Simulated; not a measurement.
# Zr4Ga4Mg2, PBE: a self-consistent calculation at fixed positions

Program: an electronic-structure code (development build), plane waves with its own PAW datasets. The cell is a known structure type with other elements put in, then strained and with its atoms displaced. It was generated, and needn't be a real material.

## Input

Lengths are in Å, energies in eV and positions fractional. Keys for the starting density, mixing and convergence are left out.

```yaml
crystal:
  lattice:
    - [6.998432, 0.024688, 0.101294]
    - [0.024688, 6.994599, -0.069583]
    - [0.055427, -0.038075, 3.847491]
  atoms:
    - { symbol: Zr, position: [0.1765, 0.669597, 0.514418] }
    - { symbol: Zr, position: [0.332573, 0.176325, 0.490416] }
    - { symbol: Zr, position: [0.814488, 0.323194, 0.513148] }
    - { symbol: Zr, position: [0.684521, 0.82615, 0.480201] }
    - { symbol: Ga, position: [0.365789, 0.865716, 0.00907] }
    - { symbol: Ga, position: [0.111511, 0.379883, 0.982733] }
    - { symbol: Ga, position: [0.619276, 0.132104, 0.006706] }
    - { symbol: Ga, position: [0.886355, 0.631144, 0.013939] }
    - { symbol: Mg, position: [0.008074, 0.993088, 0.002526] }
    - { symbol: Mg, position: [0.483843, 0.499229, 0.028155] }
kpoints:
  mp_grid: { grid: [3, 3, 5], shift: [0.0, 0.5, 0.0] }
magnetization:
  spin_polarized: false
scf:
  occupations: { method: fermi_dirac }
  lower_state_search: "off"
hamiltonian:
  pseudopotentials: { kind: paw }
  xc: pbe
basis:
  ecutwfc: 420
```

## Result

- Free energy: -35719.4602 eV per cell, -3571.9460 eV per atom (its zero depends on the PAW datasets)
- Energy extrapolated to zero smearing: -35719.3989 eV per cell
- Valence electrons: 120
- k-points at the start of the run: 23
- Spin: not polarised

Electrons near each atom are the smooth valence density's integral over a sphere (radii in Å: Zr 1.40, Ga 1.40, Mg 1.40). The spheres may overlap, only waves up to 11 Å⁻¹ are summed, and the values aren't ionic charges.

| Atom | Electrons |
|---|---|
| Zr 1 | 10.07 |
| Zr 2 | 9.99 |
| Zr 3 | 9.98 |
| Zr 4 | 9.97 |
| Ga 5 | 12.42 |
| Ga 6 | 12.44 |
| Ga 7 | 12.44 |
| Ga 8 | 12.49 |
| Mg 9 | 9.13 |
| Mg 10 | 9.13 |

Long-wave Fourier components of the smooth valence density, as its integral over the cell times exp(-iG·r), in electrons:

| h k l | d, Å | Re | Im |
|---|---|---|---|
| 1 0 0 | 6.996 | 0.94 | -1.33 |
| 0 1 0 | 6.993 | -1.05 | 0.77 |
| 1 1 0 | 4.965 | -10.9 | 3.25 |
| 1 -1 0 | 4.928 | -14.3 | -1.54 |
| 0 0 1 | 3.846 | 26.5 | -2.42 |
| 2 0 0 | 3.498 | 0.42 | 1.15 |
| 0 2 0 | 3.497 | -3.12 | 0.46 |
| 1 0 1 | 3.412 | 3.10 | 0.98 |
| 0 1 -1 | 3.399 | -2.18 | 1.84 |
| 0 1 1 | 3.342 | 1.45 | 0.34 |
| 1 0 -1 | 3.330 | 0.22 | -5.10 |
| 2 1 0 | 3.138 | -11.7 | -2.73 |
| 1 2 0 | 3.137 | 8.91 | -0.92 |
| 2 -1 0 | 3.119 | 8.00 | 0.30 |

This state isn't known to be the ground state.
